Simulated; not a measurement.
# BeTe, HSE06: a self-consistent calculation at fixed positions

Program: an electronic-structure code (development build), plane waves with its own PAW datasets. The cell is a known structure type with other elements put in, at an estimated volume. It was generated, and needn't be a real material.

## Input

Lengths are in Å, energies in eV and positions fractional. Keys for the starting density, mixing and convergence are left out.

```yaml
crystal:
  lattice:
    - [0.0, 2.926857, 2.926857]
    - [2.926857, 0.0, 2.926857]
    - [2.926857, 2.926857, 0.0]
  atoms:
    - { symbol: Be, position: [0.0, 0.0, 0.0] }
    - { symbol: Te, position: [0.25, 0.25, 0.25] }
kpoints:
  mp_grid: { grid: [3, 3, 3], shift: [0, 0, 0] }
magnetization:
  spin_polarized: false
scf:
  occupations: { method: fermi_dirac, width: 0.1411 }
hamiltonian:
  pseudopotentials: { kind: paw }
  xc: hse06
basis:
  ecutwfc: 420
```

## Result

The hybrid ran on the mesh above. Its free energy and density were then corrected to a 5×5×5 mesh, by adding the change that a PBE run showed between the two meshes.

- Free energy: -7078.0757 eV per cell, -3539.0378 eV per atom (its zero depends on the PAW datasets)
- Valence electrons: 18
- k-points at the start of the run: 4
- Spin: not polarised

Electrons near each atom are the smooth valence density's integral over a sphere (radii in Å: Be 1.31, Te 1.40). The spheres may overlap, only waves up to 11 Å⁻¹ are summed, and the values aren't ionic charges.

| Atom | Electrons |
|---|---|
| Be 1 | 1.64 |
| Te 2 | 14.21 |

Long-wave Fourier components of the smooth valence density, as its integral over the cell times exp(-iG·r), in electrons:

| h k l | d, Å | Re | Im |
|---|---|---|---|
| 1 1 1 | 3.380 | 0.68 | 10.4 |
| 0 0 1 | 3.380 | 0.68 | -10.4 |
| 0 1 0 | 3.380 | 0.68 | -10.4 |
| 1 0 0 | 3.380 | 0.68 | -10.4 |
| 0 1 1 | 2.927 | -8.75 | 0.00 |
| 1 0 1 | 2.927 | -8.75 | 0.00 |
| 1 1 0 | 2.927 | -8.75 | 0.00 |
| 1 1 2 | 2.070 | 6.27 | 0.00 |
| 1 -1 0 | 2.070 | 6.27 | 0.00 |
| 0 1 -1 | 2.070 | 6.27 | 0.00 |
| 1 0 -1 | 2.070 | 6.27 | 0.00 |
| 1 2 1 | 2.070 | 6.27 | 0.00 |
| 2 1 1 | 2.070 | 6.27 | 0.00 |
| 0 2 1 | 1.765 | -0.10 | 4.94 |

This state isn't known to be the ground state.
